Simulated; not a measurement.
# La2PdO4, LDA: a self-consistent calculation at fixed positions

Program: an electronic-structure code (development build), plane waves with its own PAW datasets. The cell is strained, with displaced atoms. It was generated, and needn't be a real material.

## Input

Lengths are in Å, energies in eV and positions fractional. Keys for the starting density, mixing and convergence are left out.

```yaml
crystal:
  lattice:
    - [0.002723, 4.12577, 0.001152]
    - [4.123492, 0.002723, -0.005356]
    - [2.071442, 2.062453, -6.408591]
  atoms:
    - { symbol: La, position: [0.346569, 0.358388, 0.311316] }
    - { symbol: La, position: [0.636871, 0.654547, 0.705039] }
    - { symbol: Pd, position: [0.991476, 0.016157, 0.003524], spin: 1, spin_axis: [0.29408, 0.29281, -0.90982] }
    - { symbol: O, position: [0.506381, 0.009725, 0.006938] }
    - { symbol: O, position: [0.994623, 0.490291, 0.003685] }
    - { symbol: O, position: [0.755974, 0.252864, 0.506918] }
    - { symbol: O, position: [0.223529, 0.753015, 0.504874] }
kpoints:
  mp_grid: { grid: [5, 5, 3], shift: [0.5, 0.0, 0.5] }
magnetization:
  noncollinear: true
  spin_orbit: false
scf:
  occupations: { method: fermi_dirac, width: 0.0528 }
hamiltonian:
  pseudopotentials: { kind: paw }
  xc: lda
basis:
  ecutwfc: 420
```

## Result

- Free energy: -21225.8568 eV per cell, -3032.2653 eV per atom (its zero depends on the PAW datasets)
- Energy extrapolated to zero smearing: -21225.8446 eV per cell
- Valence electrons: 64
- k-points at the start of the run: 38
- Spin: spinor wavefunctions, with every site's spin moment under 0.01 μB

Electrons near each atom are the smooth valence density's integral over a sphere (radii in Å: La 1.40, Pd 1.40, O 0.95). The spheres may overlap, only waves up to 11 Å⁻¹ are summed, and the values aren't ionic charges.

| Atom | Electrons |
|---|---|
| La 1 | 8.23 |
| La 2 | 8.22 |
| Pd 3 | 17.48 |
| O 4 | 5.59 |
| O 5 | 5.60 |
| O 6 | 5.65 |
| O 7 | 5.65 |

Long-wave Fourier components of the smooth valence density, as its integral over the cell times exp(-iG·r), in electrons:

| h k l | d, Å | Re | Im |
|---|---|---|---|
| 0 0 1 | 6.407 | 10.4 | -0.02 |
| 0 1 1 | 3.928 | 7.04 | -1.81 |
| 1 0 0 | 3.928 | 7.55 | 0.80 |
| 1 0 1 | 3.927 | 6.14 | 0.88 |
| 0 1 0 | 3.922 | 6.60 | -1.72 |
| 0 0 2 | 3.203 | 23.7 | -1.12 |
| 0 1 2 | 2.970 | 18.7 | -3.46 |
| 1 0 -1 | 2.968 | 18.0 | 1.78 |
| 1 0 2 | 2.966 | 20.2 | 0.21 |
| 0 1 -1 | 2.963 | 18.9 | -1.27 |
| 1 1 1 | 2.918 | 1.39 | -0.86 |
| 1 -1 0 | 2.915 | 1.22 | 1.76 |
| 1 1 2 | 2.657 | 8.09 | -0.40 |
| 1 -1 -1 | 2.655 | 8.38 | 2.30 |

This state isn't known to be the ground state.
